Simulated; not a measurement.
# YBaFe2O5, r2SCAN +U: a self-consistent calculation at fixed positions

Program: an electronic-structure code (development build), plane waves with its own PAW datasets. The cell matches entry 4313212 of the Crystallography Open Database, at 1.007 times its volume per atom.

## Input

Lengths are in Å, energies in eV and positions fractional. Keys for the starting density, mixing and convergence are left out.

```yaml
crystal:
  lattice:
    - [3.94266685, 0.0, 0.0]
    - [0.0, 3.92275945, 0.0]
    - [0.0, 0.0, 7.5832144]
  atoms:
    - { symbol: "Y", position: [0.0, 0.0, 0.5] }
    - { symbol: Ba, position: [0.0, 0.0, 0.0] }
    - { symbol: Fe, position: [0.5, 0.5, 0.26399], spin: 4.0 }
    - { symbol: Fe, position: [0.5, 0.5, 0.73601], spin: -4.0 }
    - { symbol: O, position: [0.5, 0.5, 0.0] }
    - { symbol: O, position: [0.5, 0.0, 0.3137] }
    - { symbol: O, position: [0.5, 0.0, 0.6863] }
    - { symbol: O, position: [0.0, 0.5, 0.3127] }
    - { symbol: O, position: [0.0, 0.5, 0.6873] }
kpoints:
  mp_grid: { grid: [5, 5, 3], shift: [0.0, 0.0, 0.0] }
magnetization:
  spin_polarized: true
scf:
  occupations: { method: fermi_dirac, width: 0.0619 }
hamiltonian:
  pseudopotentials: { kind: paw }
  xc: r2scan
  hubbard:
    projectors: all-electron-ortho-atomic
    sites: [{ species: Fe, l: d, u_eff: 6.11 }]
basis:
  ecutwfc: 500
```

## Result

- Free energy: -21644.5212 eV per cell, -2404.9468 eV per atom (its zero depends on the PAW datasets)
- Energy extrapolated to zero smearing: -21644.5169 eV per cell
- Valence electrons: 83
- k-points at the start of the run: 18
- Spin: collinear
- Total spin moment of the cell: about -1.0 μB

Electrons near each atom are the smooth valence density's integral over a sphere (radii in Å: Y 1.40, Ba 1.40, Fe 1.40, O 0.95). The spheres may overlap, only waves up to 11 Å⁻¹ are summed, and the values aren't ionic charges. The spin moments are the program's own, from other spheres that don't overlap.

| Atom | Electrons | Spin moment, μB |
|---|---|---|
| Y 1 | 8.84 | 0.01 |
| Ba 2 | 7.38 | 0.00 |
| Fe 3 | 15.91 | 3.30 |
| Fe 4 | 15.69 | -3.90 |
| O 5 | 5.72 | -0.15 |
| O 6 | 5.76 | 0.03 |
| O 7 | 5.78 | -0.16 |
| O 8 | 5.75 | -0.03 |
| O 9 | 5.77 | -0.16 |

Long-wave Fourier components of the smooth valence density, as the integral over the cell of the density times exp(-iG·r), in electrons:

| h k l | d, Å | Re | Im |
|---|---|---|---|
| 0 0 1 | 7.583 | -7.04 | -0.15 |
| 1 0 0 | 3.943 | -18.6 | 0.00 |
| 0 1 0 | 3.923 | -18.7 | 0.00 |
| 0 0 2 | 3.792 | -22.4 | 0.08 |
| 1 0 1 | 3.498 | -4.58 | 0.14 |
| 1 0 -1 | 3.498 | -4.58 | -0.14 |
| 0 1 1 | 3.484 | -4.69 | 0.22 |
| 0 1 -1 | 3.484 | -4.69 | -0.22 |
| 1 1 0 | 2.781 | 16.2 | 0.00 |
| 1 -1 0 | 2.781 | 16.2 | 0.00 |
| 1 0 2 | 2.733 | 24.1 | -0.04 |
| 1 0 -2 | 2.733 | 24.1 | 0.04 |
| 0 1 2 | 2.726 | 24.3 | -0.04 |
| 0 1 -2 | 2.726 | 24.3 | 0.04 |

This state isn't known to be the ground state.
